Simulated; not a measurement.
# O8P2In2, r2SCAN: a self-consistent calculation at fixed positions

Program: an electronic-structure code (development build), plane waves with its own PAW datasets. The cell is a known structure type with other elements put in, then strained and with its atoms displaced. It was generated, and needn't be a real material.

## Input

Lengths are in Å, energies in eV and positions fractional. Keys for the starting density, mixing and convergence are left out.

```yaml
crystal:
  lattice:
    - [4.788566, 0.028008, 0.035911]
    - [0.033487, 5.714586, 0.020913]
    - [-0.088824, 0.017925, 5.153718]
  atoms:
    - { symbol: O, position: [0.230873, 0.126269, 0.601935] }
    - { symbol: O, position: [0.801683, 0.099777, 0.901931] }
    - { symbol: O, position: [0.744595, 0.866828, 0.430849] }
    - { symbol: O, position: [0.239836, 0.880023, 0.125844] }
    - { symbol: O, position: [0.320881, 0.384748, 0.058802] }
    - { symbol: O, position: [0.689654, 0.403815, 0.430035] }
    - { symbol: O, position: [0.709865, 0.604666, 0.97076] }
    - { symbol: O, position: [0.280648, 0.607693, 0.559053] }
    - { symbol: P, position: [0.508876, 0.678054, 0.226381] }
    - { symbol: P, position: [0.486431, 0.324084, 0.718149] }
    - { symbol: In, position: [0.036985, 0.148144, 0.237397] }
    - { symbol: In, position: [0.033647, 0.819473, 0.745092] }
kpoints:
  mp_grid: { grid: [4, 3, 4], shift: [0.0, 0.0, 0.0] }
magnetization:
  spin_polarized: false
scf:
  occupations: { method: fermi_dirac, width: 0.0429 }
  lower_state_search: "off"
hamiltonian:
  pseudopotentials: { kind: paw }
  xc: r2scan
basis:
  ecutwfc: 500
```

## Result

- Free energy: -17285.0630 eV per cell, -1440.4219 eV per atom (its zero depends on the PAW datasets)
- Energy extrapolated to zero smearing: -17285.0613 eV per cell
- Valence electrons: 84
- k-points at the start of the run: 26
- Spin: not polarised

Electrons near each atom are the smooth valence density's integral over a sphere (radii in Å: O 0.95, P 1.39, In 1.40). The spheres may overlap, only waves up to 11 Å⁻¹ are summed, and the values aren't ionic charges.

| Atom | Electrons |
|---|---|
| O 1 | 5.77 |
| O 2 | 5.63 |
| O 3 | 5.66 |
| O 4 | 5.83 |
| O 5 | 5.62 |
| O 6 | 5.62 |
| O 7 | 5.72 |
| O 8 | 5.68 |
| P 9 | 5.69 |
| P 10 | 5.03 |
| In 11 | 11.79 |
| In 12 | 11.74 |

Long-wave Fourier components of the smooth valence density, as the integral over the cell of the density times exp(-iG·r), in electrons:

| h k l | d, Å | Re | Im |
|---|---|---|---|
| 0 1 0 | 5.714 | 6.68 | 1.90 |
| 0 0 1 | 5.154 | -0.26 | -1.07 |
| 1 0 0 | 4.788 | 9.42 | -4.49 |
| 0 1 1 | 3.841 | -7.07 | -1.26 |
| 0 1 -1 | 3.814 | 7.78 | -0.96 |
| 1 1 0 | 3.692 | 15.5 | -1.54 |
| 1 -1 0 | 3.649 | 18.4 | -2.96 |
| 1 0 -1 | 3.525 | 0.89 | -1.45 |
| 1 0 1 | 3.491 | 1.17 | 2.84 |
| 1 1 -1 | 3.005 | 16.8 | -2.43 |
| 1 1 1 | 2.997 | -14.0 | -0.63 |
| 1 -1 -1 | 2.995 | -8.53 | 3.76 |
| 1 -1 1 | 2.961 | 11.6 | -2.45 |
| 0 2 0 | 2.857 | -3.09 | -1.27 |

This state isn't known to be the ground state.
